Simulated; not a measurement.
# S4Pd2O10, a composed functional: a self-consistent calculation at fixed positions

Program: an electronic-structure code (development build), plane waves with its own PAW datasets. The cell is a known structure type with other elements put in, at an estimated volume. It was generated, and needn't be a real material.

## Input

Lengths are in Å, energies in eV and positions fractional. Keys for the starting density, mixing and convergence are left out.

```yaml
crystal:
  lattice:
    - [0.0, 5.313863, 0.0]
    - [5.839313, -2.656931, 0.0]
    - [2.118728, 0.0, -6.55969]
  atoms:
    - { symbol: S, position: [0.45063, 0.72288, 0.3207] }
    - { symbol: S, position: [0.72775, 0.27712, 0.1793] }
    - { symbol: S, position: [0.54937, 0.27712, 0.6793] }
    - { symbol: S, position: [0.27225, 0.72288, 0.8207] }
    - { symbol: Pd, position: [0.0, 0.0, 0.5] }
    - { symbol: Pd, position: [0.0, 0.0, 0.0] }
    - { symbol: O, position: [0.6414, 0.7428, 0.5029] }
    - { symbol: O, position: [0.8986, 0.2572, 0.9971] }
    - { symbol: O, position: [0.3586, 0.2572, 0.4971] }
    - { symbol: O, position: [0.1014, 0.7428, 0.0029] }
    - { symbol: O, position: [0.4484, 0.0, 0.25] }
    - { symbol: O, position: [0.5516, 0.0, 0.75] }
    - { symbol: O, position: [0.6422, 0.742, 0.1313] }
    - { symbol: O, position: [0.9002, 0.258, 0.3687] }
    - { symbol: O, position: [0.3578, 0.258, 0.8687] }
    - { symbol: O, position: [0.0998, 0.742, 0.6313] }
kpoints:
  mp_grid: { grid: [4, 3, 3], shift: [0.5, 0.0, 0.0] }
magnetization:
  spin_polarized: false
scf:
  occupations: { method: fermi_dirac }
  lower_state_search: "off"
hamiltonian:
  pseudopotentials: { kind: paw }
  xc: { exchange: r2scan, correlation: pbesol }
basis:
  ecutwfc: 500
```

## Result

- Free energy: -23306.9678 eV per cell, -1456.6855 eV per atom (its zero depends on the PAW datasets)
- Energy extrapolated to zero smearing: -23306.9677 eV per cell
- Valence electrons: 120
- k-points at the start of the run: 18
- Spin: not polarised

Electrons near each atom are the smooth valence density's integral over a sphere (radii in Å: S 1.32, Pd 1.40, O 0.95). The spheres may overlap, only waves up to 11 Å⁻¹ are summed, and the values aren't ionic charges.

| Atom | Electrons |
|---|---|
| S 1 | 6.80 |
| S 2 | 6.80 |
| S 3 | 6.80 |
| S 4 | 6.80 |
| Pd 5 | 17.92 |
| Pd 6 | 17.92 |
| O 7 | 5.86 |
| O 8 | 5.86 |
| O 9 | 5.86 |
| O 10 | 5.86 |
| O 11 | 5.84 |
| O 12 | 5.84 |
| O 13 | 5.86 |
| O 14 | 5.86 |
| O 15 | 5.86 |
| O 16 | 5.86 |

Long-wave Fourier components of the smooth valence density, as its integral over the cell times exp(-iG·r), in electrons:

| h k l | d, Å | Re | Im |
|---|---|---|---|
| 0 1 0 | 5.557 | 36.8 | 0.00 |
| 1 0 0 | 4.794 | 14.8 | 0.00 |
| 1 -1 0 | 4.794 | 14.8 | 0.00 |
| 1 0 1 | 4.141 | 18.0 | 0.00 |
| 1 -1 -1 | 4.141 | -18.0 | 0.00 |
| 1 -1 1 | 3.647 | 3.48 | 0.00 |
| 1 0 -1 | 3.647 | -3.48 | 0.00 |
| 0 1 2 | 3.304 | 27.0 | 0.00 |
| 0 0 2 | 3.280 | 25.9 | 0.00 |
| 1 1 1 | 3.068 | -11.6 | 0.00 |
| 1 -2 -1 | 3.068 | 11.6 | 0.00 |
| 1 1 0 | 3.039 | 18.6 | 0.00 |
| 1 -2 0 | 3.039 | 18.6 | 0.00 |
| 1 0 2 | 2.892 | 40.9 | 0.00 |

This state isn't known to be the ground state.
